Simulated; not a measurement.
# TaGa2Te3, r2SCAN: a self-consistent calculation at fixed positions

Program: an electronic-structure code (development build), plane waves with its own PAW datasets. The cell is a crystal's, with a point defect. It was generated, and needn't be a real material.

## Input

Lengths are in Å, energies in eV and positions fractional. Keys for the starting density, mixing and convergence are left out.

```yaml
crystal:
  lattice:
    - [-0.036605, 6.090529, -0.026741]
    - [6.002856, -0.036605, 0.054732]
    - [2.930082, 3.052878, -5.850678]
  atoms:
    - { symbol: Ta, position: [0.996698, 0.01047, 0.987472] }
    - { symbol: Ga, position: [0.768398, 0.231233, 0.502858] }
    - { symbol: Ga, position: [0.486189, 0.493416, 0.019627] }
    - { symbol: Te, position: [0.604863, 0.13832, 0.253834] }
    - { symbol: Te, position: [0.869688, 0.892216, 0.700172] }
    - { symbol: Te, position: [0.128286, 0.585474, 0.263723] }
kpoints:
  mp_grid: { grid: [4, 4, 3], shift: [0.5, 0.5, 0.0] }
magnetization:
  spin_polarized: false
scf:
  occupations: { method: fermi_dirac }
  lower_state_search: "off"
hamiltonian:
  pseudopotentials: { kind: paw }
  xc: r2scan
basis:
  ecutwfc: 500
```

## Result

- Free energy: -38504.2159 eV per cell, -6417.3693 eV per atom (its zero depends on the PAW datasets)
- Energy extrapolated to zero smearing: -38504.1154 eV per cell
- Valence electrons: 87
- k-points at the start of the run: 24
- Spin: not polarised

Electrons near each atom are the smooth valence density's integral over a sphere (radii in Å: Ta 1.40, Ga 1.40, Te 1.40). The spheres may overlap, only waves up to 11 Å⁻¹ are summed, and the values aren't ionic charges.

| Atom | Electrons |
|---|---|
| Ta 1 | 10.88 |
| Ga 2 | 12.37 |
| Ga 3 | 12.15 |
| Te 4 | 14.27 |
| Te 5 | 14.32 |
| Te 6 | 14.29 |

Long-wave Fourier components of the smooth valence density, as its integral over the cell times exp(-iG·r), in electrons:

| h k l | d, Å | Re | Im |
|---|---|---|---|
| 0 0 1 | 5.864 | 4.68 | -14.6 |
| 1 0 1 | 5.424 | -16.6 | -2.20 |
| 1 0 0 | 5.386 | 7.83 | 18.7 |
| 0 1 0 | 5.382 | 7.55 | -7.36 |
| 0 1 1 | 5.304 | -15.8 | 21.8 |
| 1 -1 0 | 4.301 | -2.26 | 6.08 |
| 1 1 1 | 4.249 | 20.8 | -0.21 |
| 1 -1 1 | 3.500 | 23.7 | 28.1 |
| 1 1 0 | 3.452 | 24.9 | 32.5 |
| 1 -1 -1 | 3.437 | 25.2 | -31.2 |
| 1 1 2 | 3.430 | 32.7 | -30.4 |
| 0 1 -1 | 3.303 | 3.18 | -5.02 |
| 1 0 2 | 3.303 | -0.07 | 3.84 |
| 1 0 -1 | 3.277 | 2.54 | -20.9 |

This state isn't known to be the ground state.
